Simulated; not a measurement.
# Al4Zn2Se8, a composed functional: a self-consistent calculation at fixed positions

Program: an electronic-structure code (development build), plane waves with its own PAW datasets. The cell is a known structure type with other elements put in, at an estimated volume. It was generated, and needn't be a real material.

## Input

Lengths are in Å, energies in eV and positions fractional. Keys for the starting density, mixing and convergence are left out.

```yaml
crystal:
  lattice:
    - [0.0, 5.270776, 5.270776]
    - [5.270776, 0.0, 5.270776]
    - [5.270776, 5.270776, 0.0]
  atoms:
    - { symbol: Al, position: [0.0, 0.0, 0.0] }
    - { symbol: Al, position: [0.5, 0.0, 0.0] }
    - { symbol: Al, position: [0.0, 0.0, 0.5] }
    - { symbol: Al, position: [0.0, 0.5, 0.0] }
    - { symbol: Zn, position: [0.375, 0.375, 0.375] }
    - { symbol: Zn, position: [0.625, 0.625, 0.625] }
    - { symbol: Se, position: [0.235, 0.235, 0.235] }
    - { symbol: Se, position: [0.205, 0.765, 0.765] }
    - { symbol: Se, position: [0.235, 0.235, 0.795] }
    - { symbol: Se, position: [0.765, 0.205, 0.765] }
    - { symbol: Se, position: [0.795, 0.235, 0.235] }
    - { symbol: Se, position: [0.765, 0.765, 0.765] }
    - { symbol: Se, position: [0.235, 0.795, 0.235] }
    - { symbol: Se, position: [0.765, 0.765, 0.205] }
kpoints:
  mp_grid: { grid: [3, 3, 3], shift: [0.0, 0.0, 0.0] }
magnetization:
  spin_polarized: false
scf:
  occupations: { method: fermi_dirac }
  lower_state_search: "off"
hamiltonian:
  pseudopotentials: { kind: paw }
  xc: { exchange: r2scan, correlation: pbe }
basis:
  ecutwfc: 500
```

## Result

- Free energy: -52646.4737 eV per cell, -3760.4624 eV per atom (its zero depends on the PAW datasets)
- Energy extrapolated to zero smearing: -52646.4737 eV per cell
- Valence electrons: 164
- k-points at the start of the run: 4
- Spin: not polarised

Electrons near each atom are the smooth valence density's integral over a sphere (radii in Å: Al 1.40, Zn 1.40, Se 1.40). The spheres may overlap, only waves up to 11 Å⁻¹ are summed, and the values aren't ionic charges.

| Atom | Electrons |
|---|---|
| Al 1 | 2.31 |
| Al 2 | 2.31 |
| Al 3 | 2.31 |
| Al 4 | 2.31 |
| Zn 5 | 11.05 |
| Zn 6 | 11.05 |
| Se 7 | 15.32 |
| Se 8 | 15.32 |
| Se 9 | 15.32 |
| Se 10 | 15.32 |
| Se 11 | 15.32 |
| Se 12 | 15.32 |
| Se 13 | 15.32 |
| Se 14 | 15.32 |

Long-wave Fourier components of the smooth valence density, as its integral over the cell times exp(-iG·r), in electrons:

| h k l | d, Å | Re | Im |
|---|---|---|---|
| 0 0 1 | 6.086 | 4.87 | 0.00 |
| 0 1 0 | 6.086 | 4.87 | 0.00 |
| 1 0 0 | 6.086 | 4.87 | 0.00 |
| 1 1 1 | 6.086 | -4.87 | 0.00 |
| 0 1 -1 | 3.727 | 22.0 | 0.00 |
| 1 0 -1 | 3.727 | 22.0 | 0.00 |
| 1 1 2 | 3.727 | -22.0 | 0.00 |
| 1 2 1 | 3.727 | -22.0 | 0.00 |
| 1 -1 0 | 3.727 | 22.0 | 0.00 |
| 2 1 1 | 3.727 | -22.0 | 0.00 |
| 0 1 2 | 3.178 | 8.91 | 0.00 |
| 0 2 1 | 3.178 | 8.91 | 0.00 |
| 1 0 2 | 3.178 | 8.91 | 0.00 |
| 1 1 -1 | 3.178 | -8.91 | 0.00 |

This state isn't known to be the ground state.
